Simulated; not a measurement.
# O2Ba4Cr4Bi4, PBE +U: a self-consistent calculation at fixed positions

Program: an electronic-structure code (development build), plane waves with its own PAW datasets. The cell is a known structure type with other elements put in, at an estimated volume. It was generated, and needn't be a real material.

## Input

Lengths are in Å, energies in eV and positions fractional. Keys for the starting density, mixing and convergence are left out.

```yaml
crystal:
  lattice:
    - [2.37273143, 4.10969035, 0.0]
    - [-2.37273143, 4.10969035, 0.0]
    - [0.0, 0.0, 19.85624586]
  atoms:
    - { symbol: O, position: [0.3333, 0.3334, 0.75] }
    - { symbol: O, position: [0.6666, 0.6667, 0.25] }
    - { symbol: Ba, position: [0.0, 0.0, 0.0] }
    - { symbol: Ba, position: [0.0, 0.0, 0.5] }
    - { symbol: Cr, position: [0.3333, 0.3334, 0.6499] }
    - { symbol: Cr, position: [0.6666, 0.6667, 0.1499] }
    - { symbol: Cr, position: [0.3333, 0.3334, 0.8501] }
    - { symbol: Cr, position: [0.6667, 0.6667, 0.3501] }
    - { symbol: Bi, position: [0.3333, 0.3334, 0.3883] }
    - { symbol: Bi, position: [0.6666, 0.6667, 0.8883] }
    - { symbol: Bi, position: [0.3333, 0.3334, 0.1117] }
    - { symbol: Bi, position: [0.6667, 0.6667, 0.6117] }
    - { symbol: Ba, position: [0.0, 0.0, 0.25] }
    - { symbol: Ba, position: [0.0, 0.0, 0.75] }
kpoints:
  mp_grid: { grid: [5, 5, 1], shift: [0.0, 0.0, 0.5] }
magnetization:
  spin_polarized: true
scf:
  occupations: { method: fermi_dirac }
hamiltonian:
  pseudopotentials: { kind: paw }
  xc: pbe
  hubbard:
    projectors: all-electron-ortho-atomic
    sites: [{ species: Cr, l: d, u_eff: 4.64 }]
basis:
  ecutwfc: 420
```

## Result

- Free energy: -88029.2896 eV per cell, -6287.8064 eV per atom (its zero depends on the PAW datasets)
- Energy extrapolated to zero smearing: -88029.2083 eV per cell
- Valence electrons: 168
- k-points at the start of the run: 13
- Spin: collinear
- Total spin moment of the cell: about 16.0 μB

Electrons near each atom are the smooth valence density's integral over a sphere (radii in Å: O 0.95, Ba 1.40, Cr 1.40, Bi 1.40). The spheres may overlap, only waves up to 11 Å⁻¹ are summed, and the values aren't ionic charges. The spin moments are the program's own, from other spheres that don't overlap.

| Atom | Electrons | Spin moment, μB |
|---|---|---|
| O 1 | 5.67 | -0.14 |
| O 2 | 5.67 | -0.14 |
| Ba 3 | 7.37 | -0.02 |
| Ba 4 | 7.37 | -0.02 |
| Cr 5 | 13.21 | 3.22 |
| Cr 6 | 13.21 | 3.22 |
| Cr 7 | 13.21 | 3.22 |
| Cr 8 | 13.21 | 3.22 |
| Bi 9 | 13.02 | -0.21 |
| Bi 10 | 13.02 | -0.21 |
| Bi 11 | 13.02 | -0.21 |
| Bi 12 | 13.02 | -0.21 |
| Ba 13 | 7.40 | 0.04 |
| Ba 14 | 7.40 | 0.04 |

Long-wave Fourier components of the smooth valence density, as its integral over the cell times exp(-iG·r), in electrons:

| h k l | d, Å | Re | Im |
|---|---|---|---|
| 0 0 2 | 9.928 | -18.9 | 0.00 |
| 0 0 4 | 4.964 | -45.9 | 0.00 |
| 0 1 0 | 4.110 | -26.9 | 0.02 |
| 1 0 0 | 4.110 | -26.9 | -0.01 |
| 1 1 0 | 4.110 | -26.9 | 0.01 |
| 0 1 1 | 4.024 | 16.7 | -0.01 |
| 0 1 -1 | 4.024 | -16.7 | 0.01 |
| 1 0 1 | 4.024 | 16.7 | 0.00 |
| 1 0 -1 | 4.024 | -16.7 | -0.01 |
| 1 1 1 | 4.024 | -16.7 | 0.00 |
| 1 1 -1 | 4.024 | 16.7 | -0.01 |
| 0 1 2 | 3.797 | 8.28 | 0.00 |
| 0 1 -2 | 3.797 | 8.28 | 0.00 |
| 1 0 2 | 3.797 | 8.28 | 0.00 |

This state isn't known to be the ground state.
